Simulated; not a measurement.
# Y2Cl2Mo2O8, a composed functional: a self-consistent calculation at fixed positions

Program: an electronic-structure code (development build), plane waves with its own PAW datasets. The cell is disordered. It was generated, and needn't be a real material.

## Input

Lengths are in Å, energies in eV and positions fractional. Keys for the starting density, mixing and convergence are left out.

```yaml
crystal:
  lattice:
    - [5.994805, -1.414265, -0.522692]
    - [0.292069, 6.612363, 0.952255]
    - [0.143198, -0.976942, 5.93676]
  atoms:
    - { symbol: "Y", position: [0.667362, 0.016457, 0.812433] }
    - { symbol: "Y", position: [0.363052, 0.484485, 0.829457] }
    - { symbol: Cl, position: [0.841544, 0.472694, 0.756207] }
    - { symbol: Cl, position: [0.256831, 0.956973, 0.506723] }
    - { symbol: Mo, position: [0.157135, 0.527758, 0.328188] }
    - { symbol: Mo, position: [0.611068, 0.828144, 0.312887] }
    - { symbol: O, position: [0.025565, 0.166327, 0.538883] }
    - { symbol: O, position: [0.748359, 0.312015, 0.411849] }
    - { symbol: O, position: [0.862362, 0.327271, 0.079937] }
    - { symbol: O, position: [0.944166, 0.744118, 0.557502] }
    - { symbol: O, position: [0.951801, 0.100267, 0.224063] }
    - { symbol: O, position: [0.225866, 0.059146, 0.854424] }
    - { symbol: O, position: [0.80312, 0.583118, 0.145033] }
    - { symbol: O, position: [0.062367, 0.880074, 0.074095] }
kpoints:
  mp_grid: { grid: [3, 3, 3], shift: [0.0, 0.0, 0.5] }
magnetization:
  spin_polarized: false
scf:
  occupations: { method: fermi_dirac }
  lower_state_search: "off"
hamiltonian:
  pseudopotentials: { kind: paw }
  xc: { exchange: { rpw86: 0.83, b88: 0.17 }, correlation: lda }
basis:
  ecutwfc: 420
```

## Result

- Free energy: -24770.0301 eV per cell, -1769.2879 eV per atom (its zero depends on the PAW datasets)
- Energy extrapolated to zero smearing: -24769.7975 eV per cell
- Valence electrons: 112
- k-points at the start of the run: 14
- Spin: not polarised

Electrons near each atom are the smooth valence density's integral over a sphere (radii in Å: Y 1.40, Cl 1.28, Mo 1.40, O 0.95). The spheres may overlap, only waves up to 11 Å⁻¹ are summed, and the values aren't ionic charges.

| Atom | Electrons |
|---|---|
| Y 1 | 8.59 |
| Y 2 | 8.62 |
| Cl 3 | 6.15 |
| Cl 4 | 6.13 |
| Mo 5 | 12.00 |
| Mo 6 | 12.07 |
| O 7 | 5.36 |
| O 8 | 5.31 |
| O 9 | 5.39 |
| O 10 | 5.41 |
| O 11 | 5.29 |
| O 12 | 5.36 |
| O 13 | 5.38 |
| O 14 | 5.25 |

Long-wave Fourier components of the smooth valence density, as its integral over the cell times exp(-iG·r), in electrons:

| h k l | d, Å | Re | Im |
|---|---|---|---|
| 0 1 0 | 6.556 | 0.60 | 3.46 |
| 1 0 0 | 6.059 | 18.0 | 7.87 |
| 0 0 1 | 6.015 | -6.14 | -9.97 |
| 1 -1 0 | 4.962 | -5.44 | 8.64 |
| 0 1 -1 | 4.486 | -10.1 | -8.13 |
| 0 1 1 | 4.380 | 7.43 | 0.96 |
| 1 0 -1 | 4.329 | -9.16 | 11.2 |
| 1 0 1 | 4.211 | 3.71 | -5.65 |
| 1 1 0 | 4.069 | -1.38 | -6.78 |
| 1 -1 -1 | 3.836 | -6.82 | -9.03 |
| 1 -1 1 | 3.820 | 14.8 | 0.67 |
| 1 1 -1 | 3.424 | 8.35 | -1.70 |
| 1 1 1 | 3.319 | -0.46 | 1.51 |
| 0 2 0 | 3.278 | 15.8 | 2.82 |

This state isn't known to be the ground state.
